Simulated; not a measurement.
# Nb4N4, revPBE with spin-orbit coupling: a self-consistent calculation at fixed positions

Program: an electronic-structure code (development build), plane waves with its own PAW datasets. The cell is strained, with displaced atoms. It was generated, and needn't be a real material.

## Input

Lengths are in Å, energies in eV and positions fractional. Keys for the starting density, mixing and convergence are left out.

```yaml
crystal:
  lattice:
    - [-2.200398, 0.000192, 2.204894]
    - [2.201736, -4.401255, 2.205848]
    - [2.196379, 4.396281, 2.201257]
  atoms:
    - { symbol: Nb, position: [0.98316, 0.24747, 0.746469], spin: 1, spin_axis: [0.40788, 0.81641, 0.40879] }
    - { symbol: Nb, position: [0.993234, 0.752923, 0.247422], spin: 1, spin_axis: [0.40788, 0.81641, 0.40879] }
    - { symbol: Nb, position: [0.500036, 0.255244, 0.254058], spin: 1, spin_axis: [0.40788, 0.81641, 0.40879] }
    - { symbol: Nb, position: [0.496823, 0.755634, 0.752765], spin: 1, spin_axis: [0.40788, 0.81641, 0.40879] }
    - { symbol: "N", position: [0.008254, 0.01132, 0.994912] }
    - { symbol: "N", position: [0.014778, 0.48304, 0.498118] }
    - { symbol: "N", position: [0.500027, 0.994644, 0.49883] }
    - { symbol: "N", position: [0.515973, 0.509976, 0.019572] }
kpoints:
  mp_grid: { grid: [6, 4, 4], shift: [0.5, 0.5, 0.5] }
magnetization:
  noncollinear: true
  spin_orbit: true
scf:
  occupations: { method: fermi_dirac }
hamiltonian:
  pseudopotentials: { kind: paw_fr }
  xc: revpbe
basis:
  ecutwfc: 420
```

## Result

- Free energy: -19780.2812 eV per cell, -2472.5352 eV per atom (its zero depends on the PAW datasets)
- Energy extrapolated to zero smearing: -19780.2067 eV per cell
- Valence electrons: 72
- k-points at the start of the run: 96
- Spin: spinor wavefunctions, with every site's spin moment under 0.01 μB

Electrons near each atom are the smooth valence density's integral over a sphere (radii in Å: Nb 1.40, N 1.02). The spheres may overlap, only waves up to 11 Å⁻¹ are summed, and the values aren't ionic charges.

| Atom | Electrons |
|---|---|
| Nb 1 | 11.77 |
| Nb 2 | 11.77 |
| Nb 3 | 11.81 |
| Nb 4 | 11.70 |
| N 5 | 5.09 |
| N 6 | 5.09 |
| N 7 | 5.09 |
| N 8 | 5.09 |

Long-wave Fourier components of the smooth valence density, as its integral over the cell times exp(-iG·r), in electrons:

| h k l | d, Å | Re | Im |
|---|---|---|---|
| 0 1 0 | 5.086 | 0.40 | -0.35 |
| 0 0 1 | 5.078 | -0.18 | -0.47 |
| 0 1 -1 | 4.399 | -0.03 | -0.25 |
| 1 0 0 | 3.115 | -0.05 | 0.77 |
| 0 1 1 | 3.113 | 0.05 | 1.85 |
| 1 1 0 | 2.658 | 0.63 | -0.98 |
| 1 0 1 | 2.657 | -0.16 | 0.86 |
| 0 2 -1 | 2.655 | -0.27 | -1.34 |
| 1 -1 0 | 2.655 | -0.24 | 0.63 |
| 1 0 -1 | 2.653 | 0.27 | -0.02 |
| 0 1 -2 | 2.651 | -0.22 | -1.16 |
| 0 2 0 | 2.543 | -10.5 | 0.83 |
| 1 -1 1 | 2.542 | -10.4 | -2.29 |
| 1 1 -1 | 2.542 | -10.4 | -1.07 |

This state isn't known to be the ground state.
